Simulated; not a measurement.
# Br2Fe6S6, PBE +U: a self-consistent calculation at fixed positions

Program: an electronic-structure code (development build), plane waves with its own PAW datasets. The cell is a known structure type with other elements put in, at an estimated volume. It was generated, and needn't be a real material.

## Input

Lengths are in Å, energies in eV and positions fractional. Keys for the starting density, mixing and convergence are left out.

```yaml
crystal:
  lattice:
    - [6.267404, 0.0, 0.0]
    - [-0.484102, 6.248678, 0.0]
    - [-0.484102, -0.523058, 6.226752]
  atoms:
    - { symbol: Br, position: [0.18894, 0.18894, 0.18894] }
    - { symbol: Br, position: [0.81106, 0.81106, 0.81106] }
    - { symbol: Fe, position: [0.22024, 0.40792, 0.54803], spin: 4.0 }
    - { symbol: Fe, position: [0.54803, 0.22024, 0.40792], spin: 4.0 }
    - { symbol: Fe, position: [0.40792, 0.54803, 0.22024], spin: 4.0 }
    - { symbol: Fe, position: [0.77976, 0.59208, 0.45197], spin: 4.0 }
    - { symbol: Fe, position: [0.45197, 0.77976, 0.59208], spin: 4.0 }
    - { symbol: Fe, position: [0.59208, 0.45197, 0.77976], spin: 4.0 }
    - { symbol: S, position: [0.37551, 0.13347, 0.7199] }
    - { symbol: S, position: [0.7199, 0.37551, 0.13347] }
    - { symbol: S, position: [0.13347, 0.7199, 0.37551] }
    - { symbol: S, position: [0.62449, 0.86653, 0.2801] }
    - { symbol: S, position: [0.2801, 0.62449, 0.86653] }
    - { symbol: S, position: [0.86653, 0.2801, 0.62449] }
kpoints:
  mp_grid: { grid: [3, 3, 3], shift: [0.0, 0.0, 0.0] }
magnetization:
  spin_polarized: true
scf:
  occupations: { method: fermi_dirac, width: 0.0171 }
hamiltonian:
  pseudopotentials: { kind: paw }
  xc: pbe
  hubbard:
    sites: [{ species: Fe, l: d, u_eff: 1.61 }]
    projectors: all-electron-ortho-atomic
basis:
  ecutwfc: 420
```

## Result

- Free energy: -37858.9436 eV per cell, -2704.2103 eV per atom (its zero depends on the PAW datasets)
- Energy extrapolated to zero smearing: -37858.9420 eV per cell
- Valence electrons: 146
- k-points at the start of the run: 14 (the crystal's symmetry wasn't imposed)
- Spin: collinear
- Total spin moment of the cell: about 14.5 μB

Electrons near each atom are the smooth valence density's integral over a sphere (radii in Å: Br 1.40, Fe 1.40, S 1.32). The spheres may overlap, only waves up to 11 Å⁻¹ are summed, and the values aren't ionic charges. The spin moments are the program's own, from other spheres that don't overlap.

| Atom | Electrons | Spin moment, μB |
|---|---|---|
| Br 1 | 6.12 | 0.02 |
| Br 2 | 6.12 | 0.02 |
| Fe 3 | 15.88 | 2.42 |
| Fe 4 | 15.88 | 2.42 |
| Fe 5 | 15.88 | 2.42 |
| Fe 6 | 15.88 | 2.42 |
| Fe 7 | 15.88 | 2.42 |
| Fe 8 | 15.88 | 2.42 |
| S 9 | 5.38 | -0.06 |
| S 10 | 5.38 | -0.06 |
| S 11 | 5.38 | -0.06 |
| S 12 | 5.38 | -0.06 |
| S 13 | 5.38 | -0.06 |
| S 14 | 5.38 | -0.06 |

Long-wave Fourier components of the smooth valence density, as its integral over the cell times exp(-iG·r), in electrons:

| h k l | d, Å | Re | Im |
|---|---|---|---|
| 0 0 1 | 6.227 | -44.9 | 0.00 |
| 1 0 0 | 6.227 | -44.9 | 0.00 |
| 0 1 0 | 6.227 | -44.9 | 0.00 |
| 1 0 -1 | 4.600 | 13.0 | 0.00 |
| 0 1 -1 | 4.600 | 13.0 | 0.00 |
| 1 -1 0 | 4.600 | 13.0 | 0.00 |
| 1 0 1 | 4.229 | 7.24 | 0.00 |
| 0 1 1 | 4.229 | 7.24 | 0.00 |
| 1 1 0 | 4.229 | 7.24 | 0.00 |
| 1 -1 1 | 3.700 | 8.02 | 0.00 |
| 1 1 -1 | 3.700 | 8.02 | 0.00 |
| 1 -1 -1 | 3.700 | 8.02 | 0.00 |
| 1 1 1 | 3.327 | 28.2 | 0.00 |
| 0 0 2 | 3.113 | -3.15 | 0.00 |

A later search on this cell and these settings reached a state 25 meV per atom lower, so the state above isn't the ground state.
